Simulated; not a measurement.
# Mg2Pb, r2SCAN: a self-consistent calculation at fixed positions

Program: an electronic-structure code (development build), plane waves with its own PAW datasets. The cell is a crystal's, with a point defect. It was generated, and needn't be a real material.

## Input

Lengths are in Å, energies in eV and positions fractional. Keys for the starting density, mixing and convergence are left out.

```yaml
crystal:
  lattice:
    - [0.073709, 3.212382, 3.346516]
    - [3.442863, -0.047143, 3.467368]
    - [3.523644, 3.414015, -0.127924]
  atoms:
    - { symbol: Mg, position: [0.927276, 0.016885, 0.984269] }
    - { symbol: Pb, position: [0.256051, 0.209265, 0.263854] }
    - { symbol: Mg, position: [0.766882, 0.742168, 0.733453] }
kpoints:
  mp_grid: { grid: [5, 5, 5], shift: [0.0, 0.0, 0.0] }
magnetization:
  spin_polarized: false
scf:
  occupations: { method: gaussian, width: 0.1735 }
  lower_state_search: "off"
hamiltonian:
  pseudopotentials: { kind: paw }
  xc: r2scan
basis:
  ecutwfc: 500
```

## Result

- Free energy: -15773.0654 eV per cell, -5257.6885 eV per atom (its zero depends on the PAW datasets)
- Energy extrapolated to zero smearing: -15773.0570 eV per cell
- Valence electrons: 34
- k-points at the start of the run: 63
- Spin: not polarised

Electrons near each atom are the smooth valence density's integral over a sphere (radii in Å: Mg 1.40, Pb 1.40). The spheres may overlap, only waves up to 11 Å⁻¹ are summed, and the values aren't ionic charges.

| Atom | Electrons |
|---|---|
| Mg 1 | 9.04 |
| Pb 2 | 12.15 |
| Mg 3 | 8.78 |

Long-wave Fourier components of the smooth valence density, as the integral over the cell of the density times exp(-iG·r), in electrons:

| h k l | d, Å | Re | Im |
|---|---|---|---|
| 0 0 1 | 4.104 | 6.27 | -1.09 |
| 0 1 0 | 3.975 | 9.90 | -2.28 |
| 1 1 1 | 3.903 | 6.16 | 5.02 |
| 1 0 0 | 3.789 | 7.41 | 1.89 |
| 1 1 0 | 3.464 | -8.80 | 1.17 |
| 0 1 1 | 3.444 | -8.31 | -2.62 |
| 1 0 1 | 3.328 | -9.30 | 4.98 |
| 0 1 -1 | 2.492 | 18.4 | 0.32 |
| 1 1 2 | 2.449 | 17.6 | 4.56 |
| 1 2 1 | 2.443 | 17.8 | 4.96 |
| 1 0 -1 | 2.442 | 18.0 | 1.16 |
| 1 -1 0 | 2.340 | 16.7 | 0.81 |
| 2 1 1 | 2.317 | 15.4 | 5.02 |
| 1 1 -1 | 2.133 | 8.08 | 2.95 |

This state isn't known to be the ground state.
